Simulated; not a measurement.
# Au4Be4, PBE: a self-consistent calculation at fixed positions

Program: an electronic-structure code (development build), plane waves with its own PAW datasets. The cell is strained, with displaced atoms. It was generated, and needn't be a real material.

## Input

Lengths are in Å, energies in eV and positions fractional. Keys for the starting density, mixing and convergence are left out.

```yaml
crystal:
  lattice:
    - [4.558941, 0.022204, 0.001979]
    - [0.022204, 4.5913, 0.013164]
    - [0.001979, 0.013164, 4.574206]
  atoms:
    - { symbol: Au, position: [0.157059, 0.150473, 0.150747] }
    - { symbol: Au, position: [0.353577, 0.846565, 0.641423] }
    - { symbol: Au, position: [0.649261, 0.353491, 0.842338] }
    - { symbol: Au, position: [0.846295, 0.647269, 0.345268] }
    - { symbol: Be, position: [0.836339, 0.854031, 0.851723] }
    - { symbol: Be, position: [0.639221, 0.157855, 0.338074] }
    - { symbol: Be, position: [0.332436, 0.660104, 0.143339] }
    - { symbol: Be, position: [0.148639, 0.34559, 0.650437] }
kpoints:
  mp_grid: { grid: [4, 4, 4], shift: [0.0, 0.5, 0.0] }
magnetization:
  spin_polarized: false
scf:
  occupations: { method: fermi_dirac }
  lower_state_search: "off"
hamiltonian:
  pseudopotentials: { kind: paw }
  xc: pbe
basis:
  ecutwfc: 420
```

## Result

- Free energy: -52969.0802 eV per cell, -6621.1350 eV per atom (its zero depends on the PAW datasets)
- Energy extrapolated to zero smearing: -52969.0599 eV per cell
- Valence electrons: 84
- k-points at the start of the run: 32
- Spin: not polarised

Electrons near each atom are the smooth valence density's integral over a sphere (radii in Å: Au 1.40, Be 1.31). The spheres may overlap, only waves up to 11 Å⁻¹ are summed, and the values aren't ionic charges.

| Atom | Electrons |
|---|---|
| Au 1 | 18.20 |
| Au 2 | 18.21 |
| Au 3 | 18.20 |
| Au 4 | 18.19 |
| Be 5 | 2.20 |
| Be 6 | 2.25 |
| Be 7 | 2.26 |
| Be 8 | 2.23 |

Long-wave Fourier components of the smooth valence density, as its integral over the cell times exp(-iG·r), in electrons:

| h k l | d, Å | Re | Im |
|---|---|---|---|
| 0 1 0 | 4.591 | -0.72 | 0.18 |
| 0 0 1 | 4.574 | -0.81 | -0.42 |
| 1 0 0 | 4.559 | -1.21 | -0.08 |
| 1 1 0 | 3.251 | -0.62 | -22.9 |
| 0 1 1 | 3.250 | 0.29 | -22.6 |
| 0 1 -1 | 3.231 | -0.44 | -21.5 |
| 1 0 1 | 3.230 | -0.01 | -22.2 |
| 1 0 -1 | 3.228 | 1.46 | 22.0 |
| 1 -1 0 | 3.219 | 0.27 | -22.4 |
| 1 1 1 | 2.656 | 7.30 | 22.6 |
| 1 1 -1 | 2.644 | 7.97 | -21.0 |
| 1 -1 -1 | 2.637 | 9.90 | 20.2 |
| 1 -1 1 | 2.628 | 8.59 | -20.9 |
| 0 2 0 | 2.296 | -10.7 | -0.08 |

This state isn't known to be the ground state.
